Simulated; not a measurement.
# Tl2S2Na2, a composed functional: a self-consistent calculation at fixed positions

Program: an electronic-structure code (development build), plane waves with its own PAW datasets. The cell is a known structure type with other elements put in, at an estimated volume. It was generated, and needn't be a real material.

## Input

Lengths are in Å, energies in eV and positions fractional. Keys for the starting density, mixing and convergence are left out.

```yaml
crystal:
  lattice:
    - [4.583029, 0.0, 0.0]
    - [0.0, 4.583029, 0.0]
    - [0.0, 0.0, 7.427446]
  atoms:
    - { symbol: Tl, position: [0.25, 0.25, 0.65] }
    - { symbol: Tl, position: [0.75, 0.75, 0.35] }
    - { symbol: S, position: [0.25, 0.25, 0.21] }
    - { symbol: S, position: [0.75, 0.75, 0.79] }
    - { symbol: Na, position: [0.75, 0.25, 0.0] }
    - { symbol: Na, position: [0.25, 0.75, 0.0] }
kpoints:
  mp_grid: { grid: [4, 4, 3], shift: [0.0, 0.0, 0.5] }
magnetization:
  spin_polarized: false
scf:
  occupations: { method: fermi_dirac }
  lower_state_search: "off"
hamiltonian:
  pseudopotentials: { kind: paw }
  xc: { exchange: rpbe, correlation: lda }
basis:
  ecutwfc: 420
```

## Result

- Free energy: -27960.9997 eV per cell, -4660.1666 eV per atom (its zero depends on the PAW datasets)
- Energy extrapolated to zero smearing: -27960.9997 eV per cell
- Valence electrons: 56
- k-points at the start of the run: 12
- Spin: not polarised

Electrons near each atom are the smooth valence density's integral over a sphere (radii in Å: Tl 1.40, S 1.32, Na 1.40). The spheres may overlap, only waves up to 11 Å⁻¹ are summed, and the values aren't ionic charges.

| Atom | Electrons |
|---|---|
| Tl 1 | 11.18 |
| Tl 2 | 11.18 |
| S 3 | 5.31 |
| S 4 | 5.31 |
| Na 5 | 8.36 |
| Na 6 | 8.36 |

Long-wave Fourier components of the smooth valence density, as its integral over the cell times exp(-iG·r), in electrons:

| h k l | d, Å | Re | Im |
|---|---|---|---|
| 0 0 1 | 7.427 | 5.97 | 0.00 |
| 0 1 1 | 3.900 | 6.47 | 0.00 |
| 0 1 -1 | 3.900 | -6.47 | 0.00 |
| 1 0 1 | 3.900 | 6.47 | 0.00 |
| 1 0 -1 | 3.900 | -6.47 | 0.00 |
| 0 0 2 | 3.714 | 2.59 | 0.00 |
| 1 1 0 | 3.241 | -7.46 | 0.00 |
| 1 -1 0 | 3.241 | 7.46 | 0.00 |
| 1 1 1 | 2.970 | 20.0 | 0.00 |
| 1 1 -1 | 2.970 | 20.0 | 0.00 |
| 1 -1 1 | 2.970 | -20.0 | 0.00 |
| 1 -1 -1 | 2.970 | -20.0 | 0.00 |
| 0 1 2 | 2.885 | -15.1 | 0.00 |
| 0 1 -2 | 2.885 | 15.1 | 0.00 |

This state isn't known to be the ground state.
